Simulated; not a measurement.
# RuSrO2, a composed functional: a self-consistent calculation at fixed positions

Program: an electronic-structure code (development build), plane waves with its own PAW datasets. The cell is a known structure type with other elements put in, then strained and with its atoms displaced. It was generated, and needn't be a real material.

## Input

Lengths are in Å, energies in eV and positions fractional. Keys for the starting density, mixing and convergence are left out.

```yaml
crystal:
  lattice:
    - [1.57687, 2.697792, 0.027956]
    - [-1.57911, 2.699085, 0.05575]
    - [-0.049877, -1.710933, 5.618487]
  atoms:
    - { symbol: Ru, position: [0.560521, 0.452839, 0.489833], spin: 2.0 }
    - { symbol: Sr, position: [0.984782, 0.989061, 0.996517] }
    - { symbol: O, position: [0.325996, 0.205435, 0.745602] }
    - { symbol: O, position: [0.794224, 0.687068, 0.265714] }
kpoints:
  mp_grid: { grid: [4, 4, 2], shift: [0, 0, 0] }
magnetization:
  spin_polarized: true
scf:
  occupations: { method: fermi_dirac, width: 0.0183 }
hamiltonian:
  pseudopotentials: { kind: paw }
  xc:
    exchange: pbe
    correlation: pbe
    exx: { coeff: 0.145, omega: 0.313 }
basis:
  ecutwfc: 420
```

## Result

The hybrid ran on the mesh above. Its free energy and density were then corrected to a 7×7×3 mesh, by adding the change that a PBE run showed between the two meshes.

- Free energy: -10558.9015 eV per cell, -2639.7254 eV per atom (its zero depends on the PAW datasets)
- Valence electrons: 38
- k-points at the start of the run: 20
- Spin: collinear, with every site's spin moment under 0.01 μB

Electrons near each atom are the smooth valence density's integral over a sphere (radii in Å: Ru 1.40, Sr 1.40, O 0.95). The spheres may overlap, only waves up to 11 Å⁻¹ are summed, and the values aren't ionic charges.

| Atom | Electrons |
|---|---|
| Ru 1 | 14.98 |
| Sr 2 | 8.56 |
| O 3 | 5.74 |
| O 4 | 5.73 |

Long-wave Fourier components of the smooth valence density, as its integral over the cell times exp(-iG·r), in electrons:

| h k l | d, Å | Re | Im |
|---|---|---|---|
| 0 0 1 | 5.644 | -6.62 | -0.66 |
| 0 0 2 | 2.822 | 4.78 | 1.98 |
| 0 1 0 | 2.703 | -4.66 | -2.44 |
| 1 0 0 | 2.689 | -4.76 | 3.89 |
| 1 1 -1 | 2.651 | -2.69 | 1.84 |
| 1 1 0 | 2.594 | 4.18 | 0.26 |
| 1 0 -1 | 2.592 | 3.87 | -0.64 |
| 0 1 -1 | 2.570 | 4.44 | -0.82 |
| 0 1 1 | 2.324 | 17.0 | 5.02 |
| 1 0 1 | 2.291 | 16.4 | -4.74 |
| 1 1 -2 | 2.243 | 16.5 | -0.89 |
| 1 1 1 | 2.143 | -4.63 | 0.66 |
| 1 0 -2 | 2.122 | -1.67 | 2.88 |
| 0 1 -2 | 2.091 | -2.67 | -0.53 |

This state isn't known to be the ground state.
